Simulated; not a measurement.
# Pb4Cr2O10, r2SCAN: a self-consistent calculation at fixed positions

Program: an electronic-structure code (development build), plane waves with its own PAW datasets. The cell is disordered. It was generated, and needn't be a real material.

## Input

Lengths are in Å, energies in eV and positions fractional. Keys for the starting density, mixing and convergence are left out.

```yaml
crystal:
  lattice:
    - [7.327479, 0.935422, 0.463643]
    - [-0.162903, 6.316378, 0.30146]
    - [0.882306, -0.431143, 5.589394]
  atoms:
    - { symbol: Pb, position: [0.440136, 0.034603, 0.294114] }
    - { symbol: Pb, position: [0.625465, 0.129783, 0.736916] }
    - { symbol: Pb, position: [0.024723, 0.269888, 0.495021] }
    - { symbol: Pb, position: [0.987166, 0.796117, 0.631342] }
    - { symbol: Cr, position: [0.041735, 0.609893, 0.110171] }
    - { symbol: Cr, position: [0.651001, 0.489135, 0.111156] }
    - { symbol: O, position: [0.265734, 0.976568, 0.730682] }
    - { symbol: O, position: [0.242062, 0.467351, 0.707838] }
    - { symbol: O, position: [0.32889, 0.441581, 0.348096] }
    - { symbol: O, position: [0.413813, 0.692432, 0.605217] }
    - { symbol: O, position: [0.356569, 0.388208, 0.990147] }
    - { symbol: O, position: [0.62697, 0.728663, 0.771237] }
    - { symbol: O, position: [0.940137, 0.221577, 0.985335] }
    - { symbol: O, position: [0.158711, 0.055972, 0.084938] }
    - { symbol: O, position: [0.699038, 0.478292, 0.536401] }
    - { symbol: O, position: [0.758021, 0.858078, 0.046377] }
kpoints:
  mp_grid: { grid: [3, 3, 3], shift: [0.0, 0.0, 0.5] }
magnetization:
  spin_polarized: false
scf:
  occupations: { method: fermi_dirac, width: 0.0803 }
  lower_state_search: "off"
hamiltonian:
  pseudopotentials: { kind: paw }
  xc: r2scan
basis:
  ecutwfc: 500
```

## Result

- Free energy: -60096.1172 eV per cell, -3756.0073 eV per atom (its zero depends on the PAW datasets)
- Energy extrapolated to zero smearing: -60095.9458 eV per cell
- Valence electrons: 144
- k-points at the start of the run: 14
- Spin: not polarised

Electrons near each atom are the smooth valence density's integral over a sphere (radii in Å: Pb 1.40, Cr 1.40, O 0.95). The spheres may overlap, only waves up to 11 Å⁻¹ are summed, and the values aren't ionic charges.

| Atom | Electrons |
|---|---|
| Pb 1 | 11.81 |
| Pb 2 | 11.85 |
| Pb 3 | 11.85 |
| Pb 4 | 11.84 |
| Cr 5 | 12.55 |
| Cr 6 | 12.49 |
| O 7 | 5.32 |
| O 8 | 5.31 |
| O 9 | 5.36 |
| O 10 | 5.20 |
| O 11 | 5.33 |
| O 12 | 5.31 |
| O 13 | 5.32 |
| O 14 | 5.31 |
| O 15 | 5.38 |
| O 16 | 5.41 |

Long-wave Fourier components of the smooth valence density, as its integral over the cell times exp(-iG·r), in electrons:

| h k l | d, Å | Re | Im |
|---|---|---|---|
| 1 0 0 | 7.196 | 0.71 | -0.98 |
| 0 1 0 | 6.282 | -8.57 | -3.49 |
| 0 0 1 | 5.545 | 2.66 | 5.66 |
| 1 1 0 | 5.022 | -7.58 | 1.49 |
| 1 0 1 | 4.922 | -5.18 | 8.10 |
| 1 -1 0 | 4.488 | 1.55 | -6.71 |
| 0 1 -1 | 4.277 | 1.64 | -7.58 |
| 0 1 1 | 4.046 | -10.6 | 11.5 |
| 1 0 -1 | 4.003 | 4.75 | 7.57 |
| 1 1 1 | 3.928 | -9.31 | 14.7 |
| 1 -1 1 | 3.823 | -3.53 | -6.96 |
| 2 0 0 | 3.598 | 10.4 | -13.6 |
| 1 1 -1 | 3.546 | 5.03 | -3.62 |
| 2 0 1 | 3.359 | -3.24 | -16.4 |

This state isn't known to be the ground state.
